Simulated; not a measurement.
# Sm2P2, r2SCAN +U: a self-consistent calculation at fixed positions

Program: an electronic-structure code (development build), plane waves with its own PAW datasets. The cell is a known structure type with other elements put in, at an estimated volume. It was generated, and needn't be a real material.

## Input

Lengths are in Å, energies in eV and positions fractional. Keys for the starting density, mixing and convergence are left out.

```yaml
crystal:
  lattice:
    - [2.93541736, 2.93541736, 0.0]
    - [-2.93541736, 2.93541736, 0.0]
    - [0.0, 0.0, 5.87083472]
  atoms:
    - { symbol: Sm, position: [0.0, 0.0, 0.0], spin: 5.0 }
    - { symbol: Sm, position: [0.5, 0.5, 0.5], spin: -5.0 }
    - { symbol: P, position: [0.0, 0.0, 0.5] }
    - { symbol: P, position: [0.5, 0.5, 0.0] }
kpoints:
  mp_grid: { grid: [4, 4, 3], shift: [0.5, 0.5, 0.0] }
magnetization:
  spin_polarized: true
scf:
  occupations: { method: fermi_dirac }
hamiltonian:
  pseudopotentials: { kind: paw }
  xc: r2scan
  hubbard:
    projectors: all-electron-ortho-atomic
    sites: [{ species: Sm, l: f, u_eff: 4.05 }]
basis:
  ecutwfc: 500
```

## Result

- Free energy: -18039.9131 eV per cell, -4509.9783 eV per atom (its zero depends on the PAW datasets)
- Energy extrapolated to zero smearing: -18039.8973 eV per cell
- Valence electrons: 42
- k-points at the start of the run: 24 (the crystal's symmetry wasn't imposed)
- Spin: collinear
- Total spin moment of the cell: about 0.0 μB

Electrons near each atom are the smooth valence density's integral over a sphere (radii in Å: Sm 1.40, P 1.39). The spheres may overlap, only waves up to 11 Å⁻¹ are summed, and the values aren't ionic charges. The spin moments are the program's own, from other spheres that don't overlap.

| Atom | Electrons | Spin moment, μB |
|---|---|---|
| Sm 1 | 13.53 | 5.10 |
| Sm 2 | 13.53 | -5.10 |
| P 3 | 4.58 | 0.04 |
| P 4 | 4.58 | -0.04 |

Long-wave Fourier components of the smooth valence density, as its integral over the cell times exp(-iG·r), in electrons:

| h k l | d, Å | Re | Im |
|---|---|---|---|
| 0 1 1 | 3.389 | 14.4 | 0.00 |
| 0 1 -1 | 3.389 | 14.4 | 0.00 |
| 1 0 1 | 3.389 | 14.4 | 0.00 |
| 1 0 -1 | 3.389 | 14.4 | 0.00 |
| 0 0 2 | 2.935 | 20.3 | 0.00 |
| 1 1 0 | 2.935 | 20.3 | 0.00 |
| 1 -1 0 | 2.935 | 20.3 | 0.00 |
| 0 2 0 | 2.076 | 11.5 | 0.00 |
| 1 1 2 | 2.076 | 11.5 | 0.00 |
| 1 1 -2 | 2.076 | 11.5 | 0.00 |
| 1 -1 2 | 2.076 | 11.5 | 0.00 |
| 1 -1 -2 | 2.076 | 11.5 | 0.00 |
| 2 0 0 | 2.076 | 11.5 | 0.00 |
| 1 2 0 | 1.857 | -0.03 | 0.00 |

This state isn't known to be the ground state. An open f shell has many self-consistent states, and a run often ends in a higher one.
